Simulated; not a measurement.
# Ni2Cl4, B3LYP: a self-consistent calculation at fixed positions

Program: an electronic-structure code (development build), plane waves with its own PAW datasets. The cell is strained, with displaced atoms. It was generated, and needn't be a real material.

## Input

Lengths are in Å, energies in eV and positions fractional. Keys for the starting density, mixing and convergence are left out.

```yaml
crystal:
  lattice:
    - [5.343674, 3.077008, 0.002647]
    - [-1.787684, 3.088196, -0.013377]
    - [1.794292, 1.008025, 5.831667]
  atoms:
    - { symbol: Ni, position: [0.001011, 0.001805, 0.99179], spin: 2.0 }
    - { symbol: Ni, position: [0.49681, 0.517466, 0.987459], spin: 2.0 }
    - { symbol: Cl, position: [0.237976, 0.517275, 0.76183] }
    - { symbol: Cl, position: [0.756928, 0.936738, 0.746282] }
    - { symbol: Cl, position: [0.250487, 0.002794, 0.251405] }
    - { symbol: Cl, position: [0.743231, 0.492731, 0.265314] }
kpoints:
  mp_grid: { grid: [3, 5, 3], shift: [0, 0, 0] }
magnetization:
  spin_polarized: true
scf:
  occupations: { method: fermi_dirac }
hamiltonian:
  pseudopotentials: { kind: paw }
  xc: b3lyp
basis:
  ecutwfc: 420
```

## Result

- Free energy: -16036.7202 eV per cell, -2672.7867 eV per atom (its zero depends on the PAW datasets)
- Energy extrapolated to zero smearing: -16036.7202 eV per cell
- Valence electrons: 64
- k-points at the start of the run: 23
- Spin: collinear
- Total spin moment of the cell: about 4.0 μB

Electrons near each atom are the smooth valence density's integral over a sphere (radii in Å: Ni 1.38, Cl 1.28). The spheres may overlap, only waves up to 11 Å⁻¹ are summed, and the values aren't ionic charges. The spin moments are the program's own, from other spheres that don't overlap.

| Atom | Electrons | Spin moment, μB |
|---|---|---|
| Ni 1 | 16.97 | 1.66 |
| Ni 2 | 16.97 | 1.66 |
| Cl 3 | 6.25 | 0.14 |
| Cl 4 | 6.23 | 0.13 |
| Cl 5 | 6.20 | 0.15 |
| Cl 6 | 6.18 | 0.15 |

Long-wave Fourier components of the smooth valence density, as its integral over the cell times exp(-iG·r), in electrons:

| h k l | d, Å | Re | Im |
|---|---|---|---|
| 0 0 1 | 5.831 | 32.2 | 2.06 |
| 1 0 0 | 5.814 | 0.43 | -0.39 |
| 1 0 1 | 5.042 | 0.06 | -0.96 |
| 0 1 0 | 3.568 | -0.22 | 3.31 |
| 1 0 -1 | 3.566 | 0.09 | -1.50 |
| 0 1 -1 | 3.054 | 2.22 | 1.99 |
| 1 0 2 | 3.044 | -0.04 | -1.08 |
| 1 1 0 | 3.042 | 26.0 | -1.66 |
| 1 -1 0 | 3.041 | 27.8 | 1.42 |
| 2 0 1 | 3.037 | 27.0 | 2.14 |
| 0 1 1 | 3.033 | -2.03 | 0.76 |
| 1 -1 1 | 2.921 | 13.0 | 4.85 |
| 0 0 2 | 2.915 | 12.9 | 4.53 |
| 2 0 0 | 2.907 | 13.1 | -0.12 |

This state isn't known to be the ground state.
